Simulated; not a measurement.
# TbP, r2SCAN: a self-consistent calculation at fixed positions

Program: an electronic-structure code (development build), plane waves with its own PAW datasets. The cell matches entry 9008736 of the Crystallography Open Database, at 1.024 times its volume per atom.

## Input

Lengths are in Å, energies in eV and positions fractional. Keys for the starting density, mixing and convergence are left out.

```yaml
crystal:
  lattice:
    - [0.0, 2.866345, 2.866345]
    - [2.866345, 0.0, 2.866345]
    - [2.866345, 2.866345, 0.0]
  atoms:
    - { symbol: Tb, position: [0.0, 0.0, 0.0] }
    - { symbol: P, position: [0.5, 0.5, 0.5] }
kpoints:
  mp_grid: { grid: [5, 5, 5], shift: [0.0, 0.0, 0.0] }
magnetization:
  spin_polarized: false
scf:
  occupations: { method: fermi_dirac }
  lower_state_search: standard
hamiltonian:
  pseudopotentials: { kind: paw }
  xc: r2scan
basis:
  ecutwfc: 500
```

## Result

- Free energy: -10713.8686 eV per cell, -5356.9343 eV per atom (its zero depends on the PAW datasets)
- Energy extrapolated to zero smearing: -10713.8450 eV per cell
- Valence electrons: 24
- k-points at the start of the run: 63 (the crystal's symmetry wasn't imposed)
- Spin: not polarised

Electrons near each atom are the smooth valence density's integral over a sphere (radii in Å: Tb 1.40, P 1.39). The spheres may overlap, only waves up to 11 Å⁻¹ are summed, and the values aren't ionic charges.

| Atom | Electrons |
|---|---|
| Tb 1 | 16.74 |
| P 2 | 4.62 |

Long-wave Fourier components of the smooth valence density, as its integral over the cell times exp(-iG·r), in electrons:

| h k l | d, Å | Re | Im |
|---|---|---|---|
| 0 0 1 | 3.310 | 10.1 | 0.00 |
| 0 1 0 | 3.310 | 10.1 | 0.00 |
| 1 0 0 | 3.310 | 10.1 | 0.00 |
| 1 1 1 | 3.310 | 10.1 | 0.00 |
| 0 1 1 | 2.866 | 12.8 | 0.00 |
| 1 0 1 | 2.866 | 12.8 | 0.00 |
| 1 1 0 | 2.866 | 12.8 | 0.00 |
| 0 1 -1 | 2.027 | 8.10 | 0.00 |
| 1 0 -1 | 2.027 | 8.09 | 0.00 |
| 1 1 2 | 2.027 | 8.09 | 0.00 |
| 1 2 1 | 2.027 | 8.10 | 0.00 |
| 1 -1 0 | 2.027 | 8.10 | 0.00 |
| 2 1 1 | 2.027 | 8.09 | 0.00 |
| 0 1 2 | 1.728 | 6.23 | 0.00 |

This state isn't known to be the ground state.
